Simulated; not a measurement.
# ZrCa2F6, PBE: a self-consistent calculation at fixed positions

Program: an electronic-structure code (development build), plane waves with its own PAW datasets. The cell is a known structure type with other elements put in, then strained and with its atoms displaced. It was generated, and needn't be a real material.

## Input

Lengths are in Å, energies in eV and positions fractional. Keys for the starting density, mixing and convergence are left out.

```yaml
crystal:
  lattice:
    - [2.885117, 4.969899, -0.028712]
    - [-2.893695, 4.974851, -0.007801]
    - [-0.016362, -0.016495, 4.526046]
  atoms:
    - { symbol: Zr, position: [0.996569, 0.001608, 0.991536] }
    - { symbol: Ca, position: [0.306091, 0.347038, 0.694706] }
    - { symbol: Ca, position: [0.680218, 0.660643, 0.317468] }
    - { symbol: F, position: [0.164845, 0.661368, 0.189603] }
    - { symbol: F, position: [0.175443, 0.149708, 0.196177] }
    - { symbol: F, position: [0.695064, 0.145775, 0.200159] }
    - { symbol: F, position: [0.826847, 0.338943, 0.793237] }
    - { symbol: F, position: [0.312903, 0.869518, 0.815376] }
    - { symbol: F, position: [0.830141, 0.855731, 0.799636] }
kpoints:
  mp_grid: { grid: [4, 4, 4], shift: [0.5, 0.0, 0.0] }
magnetization:
  spin_polarized: false
scf:
  occupations: { method: fermi_dirac }
  lower_state_search: "off"
hamiltonian:
  pseudopotentials: { kind: paw }
  xc: pbe
basis:
  ecutwfc: 420
```

## Result

- Free energy: -12673.5461 eV per cell, -1408.1718 eV per atom (its zero depends on the PAW datasets)
- Energy extrapolated to zero smearing: -12673.4504 eV per cell
- Valence electrons: 74
- k-points at the start of the run: 32
- Spin: not polarised

Electrons near each atom are the smooth valence density's integral over a sphere (radii in Å: Zr 1.40, Ca 1.40, F 0.96). The spheres may overlap, only waves up to 11 Å⁻¹ are summed, and the values aren't ionic charges.

| Atom | Electrons |
|---|---|
| Zr 1 | 12.54 |
| Ca 2 | 8.37 |
| Ca 3 | 8.36 |
| F 4 | 6.78 |
| F 5 | 6.82 |
| F 6 | 6.86 |
| F 7 | 6.79 |
| F 8 | 6.87 |
| F 9 | 6.87 |

Long-wave Fourier components of the smooth valence density, as its integral over the cell times exp(-iG·r), in electrons:

| h k l | d, Å | Re | Im |
|---|---|---|---|
| 0 1 0 | 5.000 | 9.60 | -0.42 |
| 1 0 0 | 4.993 | 10.6 | 0.08 |
| 1 1 0 | 4.972 | 7.24 | -0.17 |
| 0 0 1 | 4.526 | 15.3 | 0.68 |
| 1 0 -1 | 3.370 | 9.22 | -1.85 |
| 0 1 1 | 3.360 | 13.9 | 0.47 |
| 1 1 -1 | 3.359 | 11.6 | 0.41 |
| 0 1 -1 | 3.351 | 10.4 | -0.23 |
| 1 0 1 | 3.337 | 11.6 | -0.68 |
| 1 1 1 | 3.335 | 11.0 | 0.32 |
| 1 -1 0 | 2.889 | 5.99 | 0.37 |
| 1 2 0 | 2.877 | 5.77 | -1.03 |
| 2 1 0 | 2.873 | 5.53 | 3.00 |
| 0 2 0 | 2.500 | -7.49 | 0.31 |

This state isn't known to be the ground state.
